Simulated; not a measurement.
# O8Mo2Cu2, PBE: a self-consistent calculation at fixed positions

Program: an electronic-structure code (development build), plane waves with its own PAW datasets. The cell is disordered. It was generated, and needn't be a real material.

## Input

Lengths are in Å, energies in eV and positions fractional. Keys for the starting density, mixing and convergence are left out.

```yaml
crystal:
  lattice:
    - [5.714114, -1.646399, 0.906586]
    - [0.588242, 4.997542, 1.304817]
    - [0.05429, -0.066564, 4.68482]
  atoms:
    - { symbol: O, position: [0.84402, 0.410236, 0.840136] }
    - { symbol: O, position: [0.790184, 0.655717, 0.53318] }
    - { symbol: Mo, position: [0.53877, 0.113627, 0.175903] }
    - { symbol: Mo, position: [0.115846, 0.329855, 0.157073] }
    - { symbol: O, position: [0.61651, 0.700687, 0.067687] }
    - { symbol: O, position: [0.055792, 0.792225, 0.220809] }
    - { symbol: Cu, position: [0.400665, 0.763498, 0.738179] }
    - { symbol: Cu, position: [0.828281, 0.027865, 0.686122] }
    - { symbol: O, position: [0.088856, 0.604181, 0.585186] }
    - { symbol: O, position: [0.15618, 0.028392, 0.852755] }
    - { symbol: O, position: [0.778506, 0.493584, 0.243808] }
    - { symbol: O, position: [0.350625, 0.64776, 0.32001] }
kpoints:
  mp_grid: { grid: [3, 4, 4], shift: [0.5, 0.0, 0.0] }
magnetization:
  spin_polarized: false
scf:
  occupations: { method: fermi_dirac }
  lower_state_search: "off"
hamiltonian:
  pseudopotentials: { kind: paw }
  xc: pbe
basis:
  ecutwfc: 420
```

## Result

- Free energy: -27669.2694 eV per cell, -2305.7725 eV per atom (its zero depends on the PAW datasets)
- Energy extrapolated to zero smearing: -27669.0947 eV per cell
- Valence electrons: 114
- k-points at the start of the run: 26
- Spin: not polarised

Electrons near each atom are the smooth valence density's integral over a sphere (radii in Å: O 0.95, Mo 1.40, Cu 1.40). The spheres may overlap, only waves up to 11 Å⁻¹ are summed, and the values aren't ionic charges.

| Atom | Electrons |
|---|---|
| O 1 | 5.45 |
| O 2 | 5.37 |
| Mo 3 | 12.15 |
| Mo 4 | 12.13 |
| O 5 | 5.47 |
| O 6 | 5.34 |
| Cu 7 | 18.37 |
| Cu 8 | 18.32 |
| O 9 | 5.43 |
| O 10 | 5.41 |
| O 11 | 5.42 |
| O 12 | 5.45 |

Long-wave Fourier components of the smooth valence density, as its integral over the cell times exp(-iG·r), in electrons:

| h k l | d, Å | Re | Im |
|---|---|---|---|
| 1 0 0 | 5.852 | 2.37 | 5.37 |
| 0 1 0 | 4.980 | 6.13 | 15.3 |
| 0 0 1 | 4.457 | 2.59 | 9.29 |
| 1 -1 0 | 4.143 | -13.4 | 20.5 |
| 1 0 1 | 3.949 | -10.8 | -3.44 |
| 0 1 1 | 3.866 | -14.2 | 5.49 |
| 1 1 0 | 3.518 | 4.75 | -8.09 |
| 1 1 1 | 3.297 | 1.26 | 8.93 |
| 1 0 -1 | 3.246 | 0.53 | -6.47 |
| 1 -1 -1 | 3.159 | 21.0 | -1.59 |
| 0 1 -1 | 2.957 | 13.4 | -26.5 |
| 2 0 0 | 2.926 | -2.75 | 11.6 |
| 1 -1 1 | 2.924 | -18.1 | -6.06 |
| 2 -1 0 | 2.726 | 16.2 | 2.02 |

This state isn't known to be the ground state.
